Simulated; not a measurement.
# Ir2CB2Cs, a composed functional: a self-consistent calculation at fixed positions

Program: an electronic-structure code (development build), plane waves with its own PAW datasets. The cell is a known structure type with other elements put in, at an estimated volume. It was generated, and needn't be a real material.

## Input

Lengths are in Å, energies in eV and positions fractional. Keys for the starting density, mixing and convergence are left out.

```yaml
crystal:
  lattice:
    - [0.0, 4.06094, 0.0]
    - [4.06094, 0.0, 0.0]
    - [2.03047, 2.03047, -5.463647]
  atoms:
    - { symbol: Ir, position: [0.75, 0.25, 0.5] }
    - { symbol: Ir, position: [0.25, 0.75, 0.5] }
    - { symbol: C, position: [0.0, 0.0, 0.0] }
    - { symbol: B, position: [0.145, 0.145, 0.71] }
    - { symbol: B, position: [0.855, 0.855, 0.29] }
    - { symbol: Cs, position: [0.5, 0.5, 0.0] }
kpoints:
  mp_grid: { grid: [3, 3, 2], shift: [0, 0, 0] }
magnetization:
  spin_polarized: false
scf:
  occupations: { method: fermi_dirac }
hamiltonian:
  pseudopotentials: { kind: paw }
  xc:
    exchange: pbe
    correlation: pbe
    exx: { coeff: 0.485, omega: 0.271 }
basis:
  ecutwfc: 420
```

## Result

The hybrid ran on the mesh above. Its free energy and density were then corrected to a 5×5×4 mesh, by adding the change that a PBE run showed between the two meshes.

- Free energy: -30116.4087 eV per cell, -5019.4014 eV per atom (its zero depends on the PAW datasets)
- Valence electrons: 53
- k-points at the start of the run: 8
- Spin: not polarised

Electrons near each atom are the smooth valence density's integral over a sphere (radii in Å: Ir 1.40, C 1.06, B 1.15, Cs 1.40). The spheres may overlap, only waves up to 11 Å⁻¹ are summed, and the values aren't ionic charges.

| Atom | Electrons |
|---|---|
| Ir 1 | 16.01 |
| Ir 2 | 16.01 |
| C 3 | 3.78 |
| B 4 | 3.01 |
| B 5 | 3.01 |
| Cs 6 | 6.80 |

Long-wave Fourier components of the smooth valence density, as its integral over the cell times exp(-iG·r), in electrons:

| h k l | d, Å | Re | Im |
|---|---|---|---|
| 0 0 1 | 5.464 | -20.2 | 0.00 |
| 0 1 0 | 3.807 | 0.59 | 0.00 |
| 0 1 1 | 3.807 | 0.60 | 0.00 |
| 1 0 0 | 3.807 | 0.59 | 0.00 |
| 1 0 1 | 3.807 | 0.60 | 0.00 |
| 1 1 1 | 2.872 | -11.7 | 0.00 |
| 1 -1 0 | 2.872 | -11.8 | 0.00 |
| 0 0 2 | 2.732 | 20.3 | 0.00 |
| 0 1 2 | 2.712 | -2.33 | 0.00 |
| 0 1 -1 | 2.712 | -2.33 | 0.00 |
| 1 0 2 | 2.712 | -2.33 | 0.00 |
| 1 0 -1 | 2.712 | -2.33 | 0.00 |
| 1 1 0 | 2.542 | 19.9 | 0.00 |
| 1 1 2 | 2.542 | 19.9 | 0.00 |

This state isn't known to be the ground state.
